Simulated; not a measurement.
# Os2As4, r2SCAN +U with spin-orbit coupling: a self-consistent calculation at fixed positions

Program: an electronic-structure code (development build), plane waves with its own PAW datasets. The cell is a known structure type with other elements put in, at an estimated volume. It was generated, and needn't be a real material.

## Input

Lengths are in Å, energies in eV and positions fractional. Keys for the starting density, mixing and convergence are left out.

```yaml
crystal:
  lattice:
    - [5.406972, 0.0, 0.0]
    - [0.0, 6.246471, 0.0]
    - [0.0, 0.0, 3.088407]
  atoms:
    - { symbol: Os, position: [0.0, 0.0, 0.0] }
    - { symbol: Os, position: [0.5, 0.5, 0.5] }
    - { symbol: As, position: [0.1614, 0.3725, 0.0] }
    - { symbol: As, position: [0.8386, 0.6275, 0.0] }
    - { symbol: As, position: [0.6614, 0.1275, 0.5] }
    - { symbol: As, position: [0.3386, 0.8725, 0.5] }
kpoints:
  mp_grid: { grid: [4, 3, 6], shift: [0.0, 0.5, 0.5] }
magnetization:
  noncollinear: true
  spin_orbit: true
scf:
  occupations: { method: fermi_dirac }
hamiltonian:
  pseudopotentials: { kind: paw_fr }
  xc: r2scan
  hubbard:
    projectors: all-electron-ortho-atomic
    sites: [{ species: Os, l: d, u: 7.93, j: 0.65 }]
basis:
  ecutwfc: 500
```

## Result

- Free energy: -42181.0290 eV per cell, -7030.1715 eV per atom (its zero depends on the PAW datasets)
- Energy extrapolated to zero smearing: -42181.0286 eV per cell
- Valence electrons: 92
- k-points at the start of the run: 18
- Spin: spinor wavefunctions, with every site's spin moment under 0.01 μB

Electrons near each atom are the smooth valence density's integral over a sphere (radii in Å: Os 1.40, As 1.40). The spheres may overlap, only waves up to 11 Å⁻¹ are summed, and the values aren't ionic charges.

| Atom | Electrons |
|---|---|
| Os 1 | 15.11 |
| Os 2 | 15.11 |
| As 3 | 14.35 |
| As 4 | 14.35 |
| As 5 | 14.35 |
| As 6 | 14.35 |

Eigenvalues of the Hubbard occupation matrices (spin and orbital together):

- Os 1 5d: 0.45 0.45 0.61 0.61 0.70 0.70 0.93 0.93 0.94 0.94
- Os 2 5d: 0.45 0.45 0.61 0.61 0.70 0.70 0.93 0.93 0.94 0.94

Long-wave Fourier components of the smooth valence density, as its integral over the cell times exp(-iG·r), in electrons:

| h k l | d, Å | Re | Im |
|---|---|---|---|
| 1 1 0 | 4.088 | 6.10 | 0.00 |
| 1 -1 0 | 4.088 | 6.10 | 0.00 |
| 0 2 0 | 3.123 | 17.7 | 0.00 |
| 0 1 1 | 2.768 | -9.57 | 0.00 |
| 0 1 -1 | 2.768 | -9.57 | 0.00 |
| 1 2 0 | 2.704 | 31.5 | 0.00 |
| 1 -2 0 | 2.704 | -31.5 | 0.00 |
| 2 0 0 | 2.704 | -0.31 | 0.00 |
| 1 0 1 | 2.682 | 36.0 | 0.00 |
| 1 0 -1 | 2.682 | 36.0 | 0.00 |
| 2 1 0 | 2.481 | -22.5 | 0.00 |
| 2 -1 0 | 2.481 | 22.5 | 0.00 |
| 1 1 1 | 2.464 | -21.1 | 0.00 |
| 1 1 -1 | 2.464 | -21.1 | 0.00 |

This state isn't known to be the ground state.
